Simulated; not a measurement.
# Si2OK2Bi2, r2SCAN: a self-consistent calculation at fixed positions

Program: an electronic-structure code (development build), plane waves with its own PAW datasets. The cell is a known structure type with other elements put in, at an estimated volume. It was generated, and needn't be a real material.

## Input

Lengths are in Å, energies in eV and positions fractional. Keys for the starting density, mixing and convergence are left out.

```yaml
crystal:
  lattice:
    - [2.807146, 4.862116, 0.0]
    - [-2.807146, 4.862116, 0.0]
    - [0.0, 0.0, 7.568823]
  atoms:
    - { symbol: Si, position: [0.0, 0.0, 0.28] }
    - { symbol: Si, position: [0.0, 0.0, 0.72] }
    - { symbol: O, position: [0.0, 0.0, 0.5] }
    - { symbol: K, position: [0.3333, 0.3334, 0.5] }
    - { symbol: K, position: [0.6667, 0.6666, 0.5] }
    - { symbol: Bi, position: [0.3333, 0.3334, 0.0] }
    - { symbol: Bi, position: [0.6667, 0.6666, 0.0] }
kpoints:
  mp_grid: { grid: [4, 4, 3], shift: [0.0, 0.0, 0.0] }
magnetization:
  spin_polarized: false
scf:
  occupations: { method: fermi_dirac }
  lower_state_search: "off"
hamiltonian:
  pseudopotentials: { kind: paw }
  xc: r2scan
basis:
  ecutwfc: 500
```

## Result

- Free energy: -29751.5559 eV per cell, -4250.2223 eV per atom (its zero depends on the PAW datasets)
- Energy extrapolated to zero smearing: -29751.4855 eV per cell
- Valence electrons: 62
- k-points at the start of the run: 14
- Spin: not polarised

Electrons near each atom are the smooth valence density's integral over a sphere (radii in Å: Si 1.40, O 0.95, K 1.40, Bi 1.40). The spheres may overlap, only waves up to 11 Å⁻¹ are summed, and the values aren't ionic charges.

| Atom | Electrons |
|---|---|
| Si 1 | 3.74 |
| Si 2 | 3.74 |
| O 3 | 5.89 |
| K 4 | 7.84 |
| K 5 | 7.84 |
| Bi 6 | 12.72 |
| Bi 7 | 12.72 |

Long-wave Fourier components of the smooth valence density, as its integral over the cell times exp(-iG·r), in electrons:

| h k l | d, Å | Re | Im |
|---|---|---|---|
| 0 0 1 | 7.569 | 4.16 | 0.00 |
| 0 1 0 | 4.862 | -8.09 | 0.00 |
| 1 1 0 | 4.862 | -8.07 | 0.00 |
| 1 0 0 | 4.862 | -8.07 | 0.00 |
| 0 1 1 | 4.091 | -9.93 | 0.00 |
| 0 1 -1 | 4.091 | -9.93 | 0.00 |
| 1 0 1 | 4.091 | -9.92 | 0.00 |
| 1 0 -1 | 4.091 | -9.92 | 0.00 |
| 1 1 1 | 4.091 | -9.92 | 0.00 |
| 1 1 -1 | 4.091 | -9.92 | 0.00 |
| 0 0 2 | 3.784 | 32.4 | 0.00 |
| 0 1 2 | 2.986 | -10.2 | 0.00 |
| 0 1 -2 | 2.986 | -10.2 | 0.00 |
| 1 0 2 | 2.986 | -10.2 | 0.00 |

This state isn't known to be the ground state.
